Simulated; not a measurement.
# CaMgC2O6, PBE: a self-consistent calculation at fixed positions

Program: an electronic-structure code (development build), plane waves with its own PAW datasets. The cell is strained, with displaced atoms. It was generated, and needn't be a real material.

## Input

Lengths are in Å, energies in eV and positions fractional. Keys for the starting density, mixing and convergence are left out.

```yaml
crystal:
  lattice:
    - [4.857717, -0.023553, -0.105577]
    - [-2.449256, 4.397084, 0.023383]
    - [-2.552768, 1.435878, 5.343775]
  atoms:
    - { symbol: Ca, position: [0.021197, 0.002021, 0.04207] }
    - { symbol: Mg, position: [0.492159, 0.509484, 0.510042] }
    - { symbol: C, position: [0.778708, 0.219279, 0.3079] }
    - { symbol: C, position: [0.268759, 0.771894, 0.745816] }
    - { symbol: O, position: [0.017442, 0.289073, 0.227962] }
    - { symbol: O, position: [0.735308, 0.498631, 0.252371] }
    - { symbol: O, position: [0.516131, 0.943836, 0.282133] }
    - { symbol: O, position: [0.968419, 0.734589, 0.733594] }
    - { symbol: O, position: [0.297922, 0.52777, 0.750785] }
    - { symbol: O, position: [0.464994, 0.046159, 0.725687] }
kpoints:
  mp_grid: { grid: [5, 4, 4], shift: [0.0, 0.0, 0.5] }
magnetization:
  spin_polarized: false
scf:
  occupations: { method: methfessel_paxton, width: 0.1538 }
  lower_state_search: "off"
hamiltonian:
  pseudopotentials: { kind: paw }
  xc: pbe
basis:
  ecutwfc: 420
```

## Result

- Free energy: -7651.8595 eV per cell, -765.1860 eV per atom (its zero depends on the PAW datasets)
- Energy extrapolated to zero smearing: -7651.8595 eV per cell
- Valence electrons: 64
- k-points at the start of the run: 40
- Spin: not polarised

Electrons near each atom are the smooth valence density's integral over a sphere (radii in Å: Ca 1.40, Mg 1.40, C 1.06, O 0.95). The spheres may overlap, only waves up to 11 Å⁻¹ are summed, and the values aren't ionic charges.

| Atom | Electrons |
|---|---|
| Ca 1 | 8.51 |
| Mg 2 | 9.29 |
| C 3 | 5.29 |
| C 4 | 5.99 |
| O 5 | 5.98 |
| O 6 | 5.80 |
| O 7 | 5.90 |
| O 8 | 5.90 |
| O 9 | 5.96 |
| O 10 | 6.07 |

Long-wave Fourier components of the smooth valence density, as the integral over the cell of the density times exp(-iG·r), in electrons:

| h k l | d, Å | Re | Im |
|---|---|---|---|
| 0 0 1 | 5.297 | -3.94 | -1.15 |
| 0 1 0 | 4.242 | -2.35 | 1.79 |
| 1 -1 -1 | 4.152 | -4.13 | -0.62 |
| 1 0 0 | 4.042 | -2.84 | -1.22 |
| 0 1 1 | 3.816 | -0.29 | -2.50 |
| 1 0 -1 | 3.805 | 1.48 | 2.41 |
| 1 -1 0 | 3.709 | 1.48 | 0.51 |
| 0 1 -1 | 2.965 | 21.2 | 0.08 |
| 1 -1 -2 | 2.954 | 23.3 | 5.12 |
| 1 0 1 | 2.832 | 25.4 | -4.36 |
| 0 0 2 | 2.648 | -16.0 | -3.79 |
| 1 0 -2 | 2.597 | 0.93 | 3.32 |
| 0 1 2 | 2.556 | -0.65 | -2.02 |
| 1 -2 -1 | 2.515 | 2.93 | 1.61 |

This state isn't known to be the ground state.
